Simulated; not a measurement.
# Ga2CaAl2, PBE: a self-consistent calculation at fixed positions

Program: an electronic-structure code (development build), plane waves with its own PAW datasets. The cell is strained, with displaced atoms. It was generated, and needn't be a real material.

## Input

Lengths are in Å, energies in eV and positions fractional. Keys for the starting density, mixing and convergence are left out.

```yaml
crystal:
  lattice:
    - [-0.001909, 4.304604, 0.102156]
    - [4.289393, -0.001909, -0.01713]
    - [2.165795, 2.019831, -5.582784]
  atoms:
    - { symbol: Ga, position: [0.394687, 0.417641, 0.20653] }
    - { symbol: Ga, position: [0.631432, 0.598506, 0.826734] }
    - { symbol: Ca, position: [0.008514, 0.064735, 0.980534] }
    - { symbol: Al, position: [0.716711, 0.242431, 0.487849] }
    - { symbol: Al, position: [0.30496, 0.752869, 0.460373] }
kpoints:
  mp_grid: { grid: [5, 5, 3], shift: [0.5, 0.0, 0.0] }
magnetization:
  spin_polarized: false
scf:
  occupations: { method: fermi_dirac }
  lower_state_search: "off"
hamiltonian:
  pseudopotentials: { kind: paw }
  xc: pbe
basis:
  ecutwfc: 420
```

## Result

- Free energy: -10458.4782 eV per cell, -2091.6956 eV per atom (its zero depends on the PAW datasets)
- Energy extrapolated to zero smearing: -10458.4466 eV per cell
- Valence electrons: 42
- k-points at the start of the run: 38
- Spin: not polarised

Electrons near each atom are the smooth valence density's integral over a sphere (radii in Å: Ga 1.40, Ca 1.40, Al 1.40). The spheres may overlap, only waves up to 11 Å⁻¹ are summed, and the values aren't ionic charges.

| Atom | Electrons |
|---|---|
| Ga 1 | 12.45 |
| Ga 2 | 12.23 |
| Ca 3 | 8.46 |
| Al 4 | 1.96 |
| Al 5 | 1.99 |

Long-wave Fourier components of the smooth valence density, as its integral over the cell times exp(-iG·r), in electrons:

| h k l | d, Å | Re | Im |
|---|---|---|---|
| 0 0 1 | 5.620 | 12.8 | -0.49 |
| 1 0 0 | 4.082 | -9.16 | 0.95 |
| 0 1 1 | 4.018 | -10.0 | 0.69 |
| 0 1 0 | 3.997 | -11.2 | -1.84 |
| 1 0 1 | 3.955 | -11.1 | 3.99 |
| 1 -1 0 | 3.038 | 22.3 | 1.47 |
| 1 1 1 | 3.036 | 22.0 | -6.29 |
| 1 0 -1 | 2.893 | 12.1 | -0.92 |
| 0 1 2 | 2.833 | 9.33 | -2.01 |
| 0 1 -1 | 2.811 | 7.78 | -2.51 |
| 0 0 2 | 2.810 | -6.80 | 4.15 |
| 1 0 2 | 2.762 | 6.21 | 0.62 |
| 1 -1 -1 | 2.717 | 8.88 | 1.32 |
| 1 1 0 | 2.703 | 9.40 | -2.82 |

This state isn't known to be the ground state.
